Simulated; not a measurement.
# Cr2O6Ba2, LDA: a self-consistent calculation at fixed positions

Program: an electronic-structure code (development build), plane waves with its own PAW datasets. The cell is a known structure type with other elements put in, at an estimated volume. It was generated, and needn't be a real material.

## Input

Lengths are in Å, energies in eV and positions fractional. Keys for the starting density, mixing and convergence are left out.

```yaml
crystal:
  lattice:
    - [3.89517499, 0.0, 0.0]
    - [0.0, 3.89517499, 0.0]
    - [0.0, 0.0, 7.79034998]
  atoms:
    - { symbol: Cr, position: [0.0, 0.0, 0.0], spin: 0.58 }
    - { symbol: Cr, position: [0.0, 0.0, 0.5], spin: 0.58 }
    - { symbol: O, position: [0.5, 0.0, 0.0] }
    - { symbol: O, position: [0.5, 0.0, 0.5] }
    - { symbol: O, position: [0.0, 0.5, 0.0] }
    - { symbol: O, position: [0.0, 0.5, 0.5] }
    - { symbol: O, position: [0.0, 0.0, 0.25] }
    - { symbol: O, position: [0.0, 0.0, 0.75] }
    - { symbol: Ba, position: [0.5, 0.5, 0.25] }
    - { symbol: Ba, position: [0.5, 0.5, 0.75] }
kpoints:
  mp_grid: { grid: [5, 5, 3], shift: [0.5, 0.5, 0.5] }
magnetization:
  spin_polarized: true
scf:
  occupations: { method: fermi_dirac }
hamiltonian:
  pseudopotentials: { kind: paw }
  xc: lda
basis:
  ecutwfc: 420
```

## Result

- Free energy: -21546.2301 eV per cell, -2154.6230 eV per atom (its zero depends on the PAW datasets)
- Valence electrons: 84
- Spin: collinear
- Total spin moment of the cell: about 0.0 μB

Electrons near each atom are the smooth valence density's integral over a sphere (radii in Å: Cr 1.40, O 0.95, Ba 1.40). The spheres may overlap, only waves up to 11 Å⁻¹ are summed, and the values aren't ionic charges. The spin moments are the program's own, from other spheres that don't overlap.

| Atom | Electrons | Spin moment, μB |
|---|---|---|
| Cr 1 | 14.39 | -1.40 |
| Cr 2 | 14.39 | 1.40 |
| O 3 | 5.66 | 0.00 |
| O 4 | 5.66 | 0.00 |
| O 5 | 5.66 | 0.00 |
| O 6 | 5.66 | 0.00 |
| O 7 | 5.66 | 0.00 |
| O 8 | 5.66 | 0.00 |
| Ba 9 | 7.49 | 0.00 |
| Ba 10 | 7.49 | 0.00 |

Long-wave Fourier components of the smooth valence density, as the integral over the cell of the density times exp(-iG·r), in electrons:

| h k l | d, Å | Re | Im |
|---|---|---|---|
| 0 0 2 | 3.895 | 21.1 | 0.00 |
| 0 1 0 | 3.895 | 21.1 | 0.00 |
| 1 0 0 | 3.895 | 21.1 | 0.00 |
| 0 1 2 | 2.754 | 14.7 | 0.00 |
| 0 1 -2 | 2.754 | 14.7 | 0.00 |
| 1 0 2 | 2.754 | 14.7 | 0.00 |
| 1 0 -2 | 2.754 | 14.7 | 0.00 |
| 1 1 0 | 2.754 | 14.7 | 0.00 |
| 1 -1 0 | 2.754 | 14.7 | 0.00 |
| 1 1 2 | 2.249 | -9.41 | 0.00 |
| 1 1 -2 | 2.249 | -9.41 | 0.00 |
| 1 -1 2 | 2.249 | -9.41 | 0.00 |
| 1 -1 -2 | 2.249 | -9.41 | 0.00 |
| 0 0 4 | 1.948 | 31.5 | 0.00 |

This state isn't known to be the ground state.
